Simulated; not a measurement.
# Au4Pb2P4, PBE with spin-orbit coupling: a self-consistent calculation at fixed positions

Program: an electronic-structure code (development build), plane waves with its own PAW datasets. The cell is strained, with displaced atoms. It was generated, and needn't be a real material.

## Input

Lengths are in Å, energies in eV and positions fractional. Keys for the starting density, mixing and convergence are left out.

```yaml
crystal:
  lattice:
    - [3.304698, -0.003699, 0.000146]
    - [1.658847, -5.801718, -0.00548]
    - [-0.000506, -0.010957, -11.417826]
  atoms:
    - { symbol: Au, position: [0.187945, 0.544002, 0.744711] }
    - { symbol: Au, position: [0.716158, 0.507749, 0.243935] }
    - { symbol: Au, position: [0.046807, 0.941839, 0.023029] }
    - { symbol: Au, position: [0.087321, 0.9825, 0.503583] }
    - { symbol: Pb, position: [0.439356, 0.053213, 0.743269] }
    - { symbol: Pb, position: [0.53885, 0.974202, 0.245843] }
    - { symbol: P, position: [0.193281, 0.622825, 0.94939] }
    - { symbol: P, position: [0.733728, 0.427205, 0.470262] }
    - { symbol: P, position: [0.760434, 0.434944, 0.049842] }
    - { symbol: P, position: [0.187014, 0.596001, 0.548168] }
kpoints:
  mp_grid: { grid: [6, 3, 2], shift: [0.0, 0.5, 0.5] }
magnetization:
  noncollinear: true
  spin_orbit: true
scf:
  occupations: { method: fermi_dirac }
hamiltonian:
  pseudopotentials: { kind: paw_fr }
  xc: pbe
basis:
  ecutwfc: 420
```

## Result

- Free energy: -79659.1731 eV per cell, -7965.9173 eV per atom (its zero depends on the PAW datasets)
- Energy extrapolated to zero smearing: -79659.1122 eV per cell
- Valence electrons: 124
- k-points at the start of the run: 18
- Spin: spinor wavefunctions, with every site's spin moment under 0.01 μB

Electrons near each atom are the smooth valence density's integral over a sphere (radii in Å: Au 1.40, Pb 1.40, P 1.39). The spheres may overlap, only waves up to 11 Å⁻¹ are summed, and the values aren't ionic charges.

| Atom | Electrons |
|---|---|
| Au 1 | 18.00 |
| Au 2 | 17.93 |
| Au 3 | 18.08 |
| Au 4 | 17.83 |
| Pb 5 | 11.97 |
| Pb 6 | 12.03 |
| P 7 | 5.45 |
| P 8 | 4.87 |
| P 9 | 4.77 |
| P 10 | 5.31 |

Long-wave Fourier components of the smooth valence density, as its integral over the cell times exp(-iG·r), in electrons:

| h k l | d, Å | Re | Im |
|---|---|---|---|
| 0 0 1 | 11.418 | -0.46 | -1.70 |
| 0 1 0 | 5.800 | 9.13 | 12.7 |
| 0 0 2 | 5.709 | -10.9 | -10.1 |
| 0 1 1 | 5.175 | -0.46 | 2.83 |
| 0 1 -1 | 5.167 | -1.57 | 6.34 |
| 0 1 2 | 4.072 | 30.1 | 1.35 |
| 0 1 -2 | 4.065 | 27.6 | 7.31 |
| 0 0 3 | 3.806 | -1.72 | -4.18 |
| 0 1 3 | 3.185 | -2.94 | -1.18 |
| 1 1 0 | 3.180 | 11.1 | -3.74 |
| 0 1 -3 | 3.179 | 1.69 | 6.87 |
| 1 0 0 | 3.176 | 10.6 | -10.0 |
| 1 1 1 | 3.064 | -23.0 | 0.11 |
| 1 1 -1 | 3.063 | 25.3 | 9.61 |

This state isn't known to be the ground state.
